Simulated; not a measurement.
# CaAl2Ge2, a composed functional: a self-consistent calculation at fixed positions

Program: an electronic-structure code (development build), plane waves with its own PAW datasets. The cell is strained, with displaced atoms. It was generated, and needn't be a real material.

## Input

Lengths are in Å, energies in eV and positions fractional. Keys for the starting density, mixing and convergence are left out.

```yaml
crystal:
  lattice:
    - [4.092899, -0.023674, 0.017603]
    - [-2.066952, 3.524386, 0.011471]
    - [0.030252, 0.040231, 7.021559]
  atoms:
    - { symbol: Ca, position: [0.00548, 0.003085, 0.001129] }
    - { symbol: Al, position: [0.33036, 0.659955, 0.633428] }
    - { symbol: Al, position: [0.674323, 0.349807, 0.368921] }
    - { symbol: Ge, position: [0.341091, 0.678249, 0.259848] }
    - { symbol: Ge, position: [0.655776, 0.321967, 0.741117] }
kpoints:
  mp_grid: { grid: [3, 3, 2], shift: [0, 0, 0] }
magnetization:
  spin_polarized: false
scf:
  occupations: { method: fermi_dirac }
hamiltonian:
  pseudopotentials: { kind: paw }
  xc: { preset: r2scan0, exx: 0.376 }
basis:
  ecutwfc: 500
```

## Result

The hybrid ran on the mesh above. Its free energy and density were then corrected to a 5×5×3 mesh, by adding the change that an r2SCAN run showed between the two meshes.

- Free energy: -11507.0610 eV per cell, -2301.4122 eV per atom (its zero depends on the PAW datasets)
- Valence electrons: 44
- k-points at the start of the run: 10
- Spin: not polarised

Electrons near each atom are the smooth valence density's integral over a sphere (radii in Å: Ca 1.40, Al 1.40, Ge 1.40). The spheres may overlap, only waves up to 11 Å⁻¹ are summed, and the values aren't ionic charges.

| Atom | Electrons |
|---|---|
| Ca 1 | 8.41 |
| Al 2 | 2.23 |
| Al 3 | 2.22 |
| Ge 4 | 13.37 |
| Ge 5 | 13.38 |

Long-wave Fourier components of the smooth valence density, as its integral over the cell times exp(-iG·r), in electrons:

| h k l | d, Å | Re | Im |
|---|---|---|---|
| 0 0 1 | 7.021 | 4.18 | -0.04 |
| 1 -1 0 | 3.554 | -5.49 | -0.23 |
| 1 0 0 | 3.518 | -6.27 | -0.33 |
| 0 1 0 | 3.512 | -3.97 | -0.09 |
| 0 0 2 | 3.510 | -15.1 | 0.04 |
| 1 -1 1 | 3.173 | 23.4 | 0.00 |
| 1 -1 -1 | 3.169 | -9.74 | -0.25 |
| 1 0 1 | 3.162 | -9.20 | -0.38 |
| 0 1 1 | 3.156 | 24.1 | -0.21 |
| 1 0 -1 | 3.129 | 22.7 | 0.07 |
| 0 1 -1 | 3.127 | -10.6 | -0.14 |
| 1 0 2 | 2.502 | 15.7 | -0.18 |
| 1 -1 2 | 2.500 | 12.0 | -0.10 |
| 0 1 2 | 2.497 | 10.6 | -0.21 |

This state isn't known to be the ground state.
